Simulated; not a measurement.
# Ti2Ru2, a composed functional: a self-consistent calculation at fixed positions

Program: an electronic-structure code (development build), plane waves with its own PAW datasets. The cell is a known structure type with other elements put in, at an estimated volume. It was generated, and needn't be a real material.

## Input

Lengths are in Å, energies in eV and positions fractional. Keys for the starting density, mixing and convergence are left out.

```yaml
crystal:
  lattice:
    - [3.01562734, 0.0, 0.0]
    - [-0.67405874, 4.83416473, 0.0]
    - [0.0, 0.0, 4.29405657]
  atoms:
    - { symbol: Ti, position: [0.5887, 0.2816, 0.25] }
    - { symbol: Ti, position: [0.4113, 0.7184, 0.75] }
    - { symbol: Ru, position: [0.0387, 0.1748, 0.75] }
    - { symbol: Ru, position: [0.9613, 0.8252, 0.25] }
kpoints:
  mp_grid: { grid: [6, 4, 4], shift: [0.0, 0.0, 0.5] }
magnetization:
  spin_polarized: false
scf:
  occupations: { method: fermi_dirac }
  lower_state_search: "off"
hamiltonian:
  pseudopotentials: { kind: paw }
  xc: { exchange: { pbe: 0.44, b88: 0.56 }, correlation: pbe }
basis:
  ecutwfc: 420
```

## Result

- Free energy: -16782.9149 eV per cell, -4195.7287 eV per atom (its zero depends on the PAW datasets)
- Energy extrapolated to zero smearing: -16782.8518 eV per cell
- Valence electrons: 56
- k-points at the start of the run: 28
- Spin: not polarised

Electrons near each atom are the smooth valence density's integral over a sphere (radii in Å: Ti 1.40, Ru 1.40). The spheres may overlap, only waves up to 11 Å⁻¹ are summed, and the values aren't ionic charges.

| Atom | Electrons |
|---|---|
| Ti 1 | 11.05 |
| Ti 2 | 11.05 |
| Ru 3 | 15.31 |
| Ru 4 | 15.31 |

Long-wave Fourier components of the smooth valence density, as its integral over the cell times exp(-iG·r), in electrons:

| h k l | d, Å | Re | Im |
|---|---|---|---|
| 0 1 0 | 4.834 | 8.09 | 0.00 |
| 0 1 1 | 3.210 | 3.24 | 0.00 |
| 0 1 -1 | 3.210 | -3.24 | 0.00 |
| 1 0 0 | 2.987 | 6.40 | 0.00 |
| 1 -1 0 | 2.714 | 6.75 | 0.00 |
| 1 0 1 | 2.452 | 10.2 | 0.00 |
| 1 0 -1 | 2.452 | -10.2 | 0.00 |
| 0 2 0 | 2.417 | -19.9 | 0.00 |
| 1 1 0 | 2.397 | 11.5 | 0.00 |
| 1 -1 1 | 2.294 | -21.2 | 0.00 |
| 1 -1 -1 | 2.294 | 21.2 | 0.00 |
| 0 0 2 | 2.147 | -23.3 | 0.00 |
| 0 2 1 | 2.106 | 14.0 | 0.00 |
| 0 2 -1 | 2.106 | -14.0 | 0.00 |

This state isn't known to be the ground state.
